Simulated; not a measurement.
# Cu2W2O8, PBE +U: a self-consistent calculation at fixed positions

Program: an electronic-structure code (development build), plane waves with its own PAW datasets. The cell is strained, with displaced atoms. It was generated, and needn't be a real material.

## Input

Lengths are in Å, energies in eV and positions fractional. Keys for the starting density, mixing and convergence are left out.

```yaml
crystal:
  lattice:
    - [4.745585, 0.022442, 0.034002]
    - [0.575131, 5.864581, 0.008945]
    - [-0.093631, -0.101238, 4.904821]
  atoms:
    - { symbol: Cu, position: [0.500531, 0.660948, 0.250254] }
    - { symbol: Cu, position: [0.503879, 0.337796, 0.75958] }
    - { symbol: W, position: [0.018207, 0.181703, 0.244427] }
    - { symbol: W, position: [0.986585, 0.827569, 0.741133] }
    - { symbol: O, position: [0.245513, 0.357927, 0.41823] }
    - { symbol: O, position: [0.749399, 0.645418, 0.575509] }
    - { symbol: O, position: [0.220931, 0.898592, 0.43536] }
    - { symbol: O, position: [0.786758, 0.116198, 0.572425] }
    - { symbol: O, position: [0.733431, 0.391483, 0.096436] }
    - { symbol: O, position: [0.256507, 0.615667, 0.903093] }
    - { symbol: O, position: [0.775761, 0.903728, 0.055008] }
    - { symbol: O, position: [0.227082, 0.096939, 0.940464] }
kpoints:
  mp_grid: { grid: [4, 3, 4], shift: [0.5, 0.5, 0.0] }
magnetization:
  spin_polarized: true
scf:
  occupations: { method: fermi_dirac }
hamiltonian:
  pseudopotentials: { kind: paw }
  xc: pbe
  hubbard:
    projectors: all-electron-ortho-atomic
    sites: [{ species: W, l: d, u: 3.03, j: 0.41 }]
basis:
  ecutwfc: 420
```

## Result

- Free energy: -38552.3691 eV per cell, -3212.6974 eV per atom (its zero depends on the PAW datasets)
- Energy extrapolated to zero smearing: -38552.3303 eV per cell
- Valence electrons: 114
- k-points at the start of the run: 24
- Spin: collinear
- Total spin moment of the cell: about 0.0 μB

Electrons near each atom are the smooth valence density's integral over a sphere (radii in Å: Cu 1.40, W 1.40, O 0.95). The spheres may overlap, only waves up to 11 Å⁻¹ are summed, and the values aren't ionic charges. The spin moments are the program's own, from other spheres that don't overlap.

| Atom | Electrons | Spin moment, μB |
|---|---|---|
| Cu 1 | 18.66 | 0.57 |
| Cu 2 | 18.63 | -0.57 |
| W 3 | 13.42 | 0.00 |
| W 4 | 13.37 | 0.00 |
| O 5 | 5.76 | -0.04 |
| O 6 | 5.74 | 0.05 |
| O 7 | 5.77 | 0.04 |
| O 8 | 5.76 | -0.05 |
| O 9 | 5.74 | -0.01 |
| O 10 | 5.73 | 0.01 |
| O 11 | 5.73 | 0.00 |
| O 12 | 5.76 | 0.00 |

Long-wave Fourier components of the smooth valence density, as its integral over the cell times exp(-iG·r), in electrons:

| h k l | d, Å | Re | Im |
|---|---|---|---|
| 0 1 0 | 5.861 | -5.93 | -0.51 |
| 0 0 1 | 4.905 | 0.45 | 0.18 |
| 1 0 0 | 4.721 | -9.95 | 0.10 |
| 1 1 0 | 3.875 | 25.6 | -0.92 |
| 0 1 -1 | 3.799 | -8.94 | -2.19 |
| 0 1 1 | 3.726 | 7.52 | -0.29 |
| 1 -1 0 | 3.506 | 28.6 | -0.41 |
| 1 0 -1 | 3.418 | -0.51 | -0.25 |
| 1 0 1 | 3.385 | -3.74 | 0.29 |
| 1 1 -1 | 3.072 | 40.4 | -0.32 |
| 1 1 1 | 3.010 | -36.3 | 2.05 |
| 0 2 0 | 2.930 | -16.9 | 0.19 |
| 1 -1 1 | 2.858 | 32.5 | -1.09 |
| 1 -1 -1 | 2.846 | -33.5 | 0.23 |

This state isn't known to be the ground state.
